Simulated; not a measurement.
# Pt8Nd4Cu4, a composed functional: a self-consistent calculation at fixed positions

Program: an electronic-structure code (development build), plane waves with its own PAW datasets. The cell is a known structure type with other elements put in, at an estimated volume. It was generated, and needn't be a real material.

## Input

Lengths are in Å, energies in eV and positions fractional. Keys for the starting density, mixing and convergence are left out.

```yaml
crystal:
  lattice:
    - [6.221785, 0.0, 0.0]
    - [0.0, 6.895517, 0.0]
    - [-0.84568, 0.0, 6.542636]
  atoms:
    - { symbol: Pt, position: [0.4027, 0.6106, 0.71959] }
    - { symbol: Pt, position: [0.5973, 0.1106, 0.78041] }
    - { symbol: Pt, position: [0.5973, 0.3894, 0.28041] }
    - { symbol: Pt, position: [0.4027, 0.8894, 0.21959] }
    - { symbol: Nd, position: [0.807, 0.04801, 0.19902] }
    - { symbol: Nd, position: [0.193, 0.54801, 0.30098] }
    - { symbol: Nd, position: [0.193, 0.95199, 0.80098] }
    - { symbol: Nd, position: [0.807, 0.45199, 0.69902] }
    - { symbol: Cu, position: [0.4252, 0.1614, 0.4489] }
    - { symbol: Cu, position: [0.5748, 0.6614, 0.0511] }
    - { symbol: Cu, position: [0.5748, 0.8386, 0.5511] }
    - { symbol: Cu, position: [0.4252, 0.3386, 0.9489] }
    - { symbol: Pt, position: [0.08004, 0.22589, 0.49993] }
    - { symbol: Pt, position: [0.91996, 0.72589, 7.0e-05] }
    - { symbol: Pt, position: [0.91996, 0.77411, 0.50007] }
    - { symbol: Pt, position: [0.08004, 0.27411, 0.99993] }
kpoints:
  mp_grid: { grid: [3, 3, 3], shift: [0.5, 0.5, 0.5] }
magnetization:
  spin_polarized: false
scf:
  occupations: { method: fermi_dirac }
  lower_state_search: standard
hamiltonian:
  pseudopotentials: { kind: paw }
  xc: { exchange: r2scan, correlation: pbe }
basis:
  ecutwfc: 500
```

## Result

- Free energy: -156170.0715 eV per cell, -9760.6295 eV per atom (its zero depends on the PAW datasets)
- Energy extrapolated to zero smearing: -156169.4195 eV per cell
- Valence electrons: 276
- k-points at the start of the run: 10
- Spin: not polarised

Electrons near each atom are the smooth valence density's integral over a sphere (radii in Å: Pt 1.40, Nd 1.40, Cu 1.40). The spheres may overlap, only waves up to 11 Å⁻¹ are summed, and the values aren't ionic charges.

| Atom | Electrons |
|---|---|
| Pt 1 | 17.28 |
| Pt 2 | 17.28 |
| Pt 3 | 17.28 |
| Pt 4 | 17.28 |
| Nd 5 | 11.83 |
| Nd 6 | 11.83 |
| Nd 7 | 11.83 |
| Nd 8 | 11.83 |
| Cu 9 | 19.41 |
| Cu 10 | 19.41 |
| Cu 11 | 19.41 |
| Cu 12 | 19.41 |
| Pt 13 | 17.26 |
| Pt 14 | 17.26 |
| Pt 15 | 17.26 |
| Pt 16 | 17.26 |

Long-wave Fourier components of the smooth valence density, as its integral over the cell times exp(-iG·r), in electrons:

| h k l | d, Å | Re | Im |
|---|---|---|---|
| 1 0 0 | 6.170 | -43.6 | 0.00 |
| 0 1 1 | 4.746 | -22.2 | 0.00 |
| 0 1 -1 | 4.746 | -22.2 | 0.00 |
| 1 1 0 | 4.598 | -21.2 | 0.00 |
| 1 -1 0 | 4.598 | 21.2 | 0.00 |
| 1 1 -1 | 3.943 | 17.5 | 0.00 |
| 1 -1 -1 | 3.943 | 17.5 | 0.00 |
| 1 1 1 | 3.604 | 19.3 | 0.00 |
| 1 -1 1 | 3.604 | 19.3 | 0.00 |
| 0 2 0 | 3.448 | -40.2 | 0.00 |
| 0 0 2 | 3.271 | 28.7 | 0.00 |
| 2 0 0 | 3.085 | 53.9 | 0.00 |
| 1 0 -2 | 3.057 | 1.87 | 0.00 |
| 0 2 1 | 3.050 | 11.8 | 0.00 |

This state isn't known to be the ground state.
